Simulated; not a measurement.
# Er2O2Cl2, a composed functional: a self-consistent calculation at fixed positions

Program: an electronic-structure code (development build), plane waves with its own PAW datasets. The cell is a known structure type with other elements put in, at an estimated volume. It was generated, and needn't be a real material.

## Input

Lengths are in Å, energies in eV and positions fractional. Keys for the starting density, mixing and convergence are left out.

```yaml
crystal:
  lattice:
    - [3.930348, 0.0, 0.0]
    - [0.0, 3.930348, 0.0]
    - [0.0, 0.0, 6.63382]
  atoms:
    - { symbol: Er, position: [0.0, 0.5, 0.17], spin: 3.0 }
    - { symbol: Er, position: [0.5, 0.0, 0.83], spin: 3.0 }
    - { symbol: O, position: [0.0, 0.0, 0.0] }
    - { symbol: O, position: [0.5, 0.5, 0.0] }
    - { symbol: Cl, position: [0.0, 0.5, 0.63] }
    - { symbol: Cl, position: [0.5, 0.0, 0.37] }
kpoints:
  mp_grid: { grid: [3, 3, 2], shift: [0, 0, 0] }
magnetization:
  spin_polarized: true
scf:
  occupations: { method: gaussian, width: 0.0866 }
hamiltonian:
  pseudopotentials: { kind: paw }
  xc:
    exchange: pbe
    correlation: pbe
    exx: { coeff: 0.498, omega: 0.268 }
basis:
  ecutwfc: 420
```

## Result

The hybrid ran on the mesh above. Its free energy and density were then corrected to a 5×5×3 mesh, by adding the change that a PBE run showed between the two meshes.

- Free energy: -27486.5443 eV per cell, -4581.0907 eV per atom (its zero depends on the PAW datasets)
- Valence electrons: 70
- Spin: collinear
- Total spin moment of the cell: about 6.0 μB

Electrons near each atom are the smooth valence density's integral over a sphere (radii in Å: Er 1.40, O 0.95, Cl 1.28). The spheres may overlap, only waves up to 11 Å⁻¹ are summed, and the values aren't ionic charges. The spin moments are the program's own, from other spheres that don't overlap.

| Atom | Electrons | Spin moment, μB |
|---|---|---|
| Er 1 | 19.75 | 2.99 |
| Er 2 | 19.75 | 2.99 |
| O 3 | 5.82 | -0.01 |
| O 4 | 5.82 | -0.01 |
| Cl 5 | 6.30 | 0.00 |
| Cl 6 | 6.30 | 0.00 |

Long-wave Fourier components of the smooth valence density, as its integral over the cell times exp(-iG·r), in electrons:

| h k l | d, Å | Re | Im |
|---|---|---|---|
| 0 0 1 | 6.634 | 22.1 | 0.00 |
| 0 1 1 | 3.381 | 0.01 | 20.9 |
| 0 1 -1 | 3.381 | -0.01 | -20.9 |
| 1 0 1 | 3.381 | -0.01 | -20.9 |
| 1 0 -1 | 3.381 | 0.01 | 20.9 |
| 0 0 2 | 3.317 | -6.90 | 0.00 |
| 1 1 0 | 2.779 | -24.7 | 0.01 |
| 1 -1 0 | 2.779 | -24.7 | 0.00 |
| 1 1 1 | 2.563 | -0.39 | 0.01 |
| 1 1 -1 | 2.563 | -0.39 | 0.01 |
| 1 -1 1 | 2.563 | -0.38 | 0.00 |
| 1 -1 -1 | 2.563 | -0.39 | 0.00 |
| 0 1 2 | 2.535 | 0.00 | 26.8 |
| 0 1 -2 | 2.535 | 0.00 | -26.8 |

This state isn't known to be the ground state. An open f shell has many self-consistent states, and a run often ends in a higher one.
